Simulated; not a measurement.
# Pb2Al4F8, a composed functional: a self-consistent calculation at fixed positions

Program: an electronic-structure code (development build), plane waves with its own PAW datasets. The cell is a known structure type with other elements put in, at an estimated volume. It was generated, and needn't be a real material.

## Input

Lengths are in Å, energies in eV and positions fractional. Keys for the starting density, mixing and convergence are left out.

```yaml
crystal:
  lattice:
    - [-8.913217, 0.0, 0.0]
    - [0.0, 0.0, 5.342872]
    - [0.0, 4.865491, 2.671436]
  atoms:
    - { symbol: Pb, position: [0.75, 0.9704, 0.0598] }
    - { symbol: Pb, position: [0.25, 0.0302, 0.9402] }
    - { symbol: Al, position: [0.9459, 0.361, 0.3434] }
    - { symbol: Al, position: [0.0541, 0.7044, 0.6566] }
    - { symbol: Al, position: [0.5541, 0.361, 0.3434] }
    - { symbol: Al, position: [0.4459, 0.7044, 0.6566] }
    - { symbol: F, position: [0.9436, 0.9969, 0.3816] }
    - { symbol: F, position: [0.0564, 0.3785, 0.6184] }
    - { symbol: F, position: [0.5564, 0.9969, 0.3816] }
    - { symbol: F, position: [0.4436, 0.3785, 0.6184] }
    - { symbol: F, position: [0.0, 0.6412, 0.0] }
    - { symbol: F, position: [0.5, 0.6412, 0.0] }
    - { symbol: F, position: [0.75, 0.4678, 0.3698] }
    - { symbol: F, position: [0.25, 0.8376, 0.6302] }
kpoints:
  mp_grid: { grid: [2, 4, 4], shift: [0.5, 0.0, 0.5] }
magnetization:
  spin_polarized: false
scf:
  occupations: { method: fermi_dirac, width: 0.0623 }
  lower_state_search: "off"
hamiltonian:
  pseudopotentials: { kind: paw }
  xc: { exchange: { rpw86: 0.9, rpbe: 0.1 }, correlation: pbesol }
basis:
  ecutwfc: 420
```

## Result

- Free energy: -32730.0336 eV per cell, -2337.8595 eV per atom (its zero depends on the PAW datasets)
- Energy extrapolated to zero smearing: -32730.0021 eV per cell
- Valence electrons: 96
- k-points at the start of the run: 6
- Spin: not polarised

Electrons near each atom are the smooth valence density's integral over a sphere (radii in Å: Pb 1.40, Al 1.40, F 0.96). The spheres may overlap, only waves up to 11 Å⁻¹ are summed, and the values aren't ionic charges.

| Atom | Electrons |
|---|---|
| Pb 1 | 11.99 |
| Pb 2 | 11.99 |
| Al 3 | 3.16 |
| Al 4 | 3.16 |
| Al 5 | 3.16 |
| Al 6 | 3.16 |
| F 7 | 6.78 |
| F 8 | 6.78 |
| F 9 | 6.78 |
| F 10 | 6.78 |
| F 11 | 6.78 |
| F 12 | 6.78 |
| F 13 | 6.79 |
| F 14 | 6.79 |

Long-wave Fourier components of the smooth valence density, as its integral over the cell times exp(-iG·r), in electrons:

| h k l | d, Å | Re | Im |
|---|---|---|---|
| 0 0 1 | 4.865 | 2.31 | 0.00 |
| 0 1 0 | 4.683 | 10.8 | 5.83 |
| 0 1 1 | 4.683 | 10.8 | 5.83 |
| 2 0 0 | 4.457 | 2.15 | 0.00 |
| 1 0 1 | 4.271 | 23.1 | 0.00 |
| 1 0 -1 | 4.271 | -23.1 | 0.00 |
| 1 1 0 | 4.146 | 1.03 | -2.09 |
| 1 1 1 | 4.146 | -1.03 | 2.09 |
| 1 -1 0 | 4.146 | -1.03 | -2.09 |
| 1 -1 -1 | 4.146 | 1.03 | 2.09 |
| 2 0 1 | 3.286 | -9.79 | 0.00 |
| 2 0 -1 | 3.286 | -9.79 | 0.00 |
| 2 1 0 | 3.228 | -18.6 | -0.45 |
| 2 1 1 | 3.228 | -18.6 | -0.45 |

This state isn't known to be the ground state.
